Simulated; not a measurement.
# P2ZrH2O6, PBE: a self-consistent calculation at fixed positions

Program: an electronic-structure code (development build), plane waves with its own PAW datasets. The cell matches entry 1529538 of the Crystallography Open Database, at 1.015 times its volume per atom. It carries a charge of -1 e.

## Input

Lengths are in Å, energies in eV and positions fractional. Keys for the starting density, mixing and convergence are left out.

```yaml
crystal:
  lattice:
    - [5.44521, 0.0, 0.0]
    - [-2.722605, 4.715695, 0.0]
    - [0.0, 0.0, 5.607019]
  atoms:
    - { symbol: P, position: [0.3333, 0.6667, 0.298] }
    - { symbol: P, position: [0.6667, 0.3333, 0.702] }
    - { symbol: Zr, position: [0.0, 0.0, 0.0] }
    - { symbol: H, position: [0.3333, 0.6667, 0.554] }
    - { symbol: H, position: [0.6667, 0.3333, 0.446] }
    - { symbol: O, position: [0.18, 0.82, 0.214] }
    - { symbol: O, position: [0.18, 0.36, 0.214] }
    - { symbol: O, position: [0.64, 0.82, 0.214] }
    - { symbol: O, position: [0.82, 0.18, 0.786] }
    - { symbol: O, position: [0.82, 0.64, 0.786] }
    - { symbol: O, position: [0.36, 0.18, 0.786] }
kpoints:
  mp_grid: { grid: [4, 4, 3], shift: [0.0, 0.0, 0.5] }
magnetization:
  spin_polarized: false
scf:
  occupations: { method: fermi_dirac }
  lower_state_search: "off"
hamiltonian:
  pseudopotentials: { kind: paw }
  xc: pbe
total_charge: -1
basis:
  ecutwfc: 420
```

## Result

- Free energy: -9132.1394 eV per cell, -830.1945 eV per atom (its zero depends on the PAW datasets)
- Energy extrapolated to zero smearing: -9132.0550 eV per cell
- Valence electrons: 61
- k-points at the start of the run: 17
- Spin: not polarised

Electrons near each atom are the smooth valence density's integral over a sphere (radii in Å: P 1.39, Zr 1.40, H 0.66, O 0.95). The spheres may overlap, only waves up to 11 Å⁻¹ are summed, and the values aren't ionic charges.

| Atom | Electrons |
|---|---|
| P 1 | 8.99 |
| P 2 | 8.99 |
| Zr 3 | 10.58 |
| H 4 | 0.76 |
| H 5 | 0.76 |
| O 6 | 5.96 |
| O 7 | 5.96 |
| O 8 | 5.96 |
| O 9 | 5.96 |
| O 10 | 5.96 |
| O 11 | 5.96 |

Long-wave Fourier components of the smooth valence density, as the integral over the cell of the density times exp(-iG·r), in electrons:

| h k l | d, Å | Re | Im |
|---|---|---|---|
| 0 0 1 | 5.607 | 13.1 | 0.00 |
| 0 1 0 | 4.716 | 7.08 | 0.00 |
| 1 0 0 | 4.716 | 7.08 | 0.00 |
| 1 -1 0 | 4.716 | 7.07 | 0.00 |
| 0 1 1 | 3.609 | 22.2 | 0.00 |
| 0 1 -1 | 3.609 | -4.38 | 0.00 |
| 1 0 1 | 3.609 | -4.38 | 0.00 |
| 1 0 -1 | 3.609 | 22.2 | 0.00 |
| 1 -1 1 | 3.609 | 22.2 | 0.00 |
| 1 -1 -1 | 3.609 | -4.37 | 0.00 |
| 0 0 2 | 2.804 | -18.8 | 0.00 |
| 1 1 0 | 2.723 | 1.06 | 0.00 |
| 1 -2 0 | 2.723 | 1.06 | 0.00 |
| 2 -1 0 | 2.723 | 1.06 | 0.00 |

This state isn't known to be the ground state.
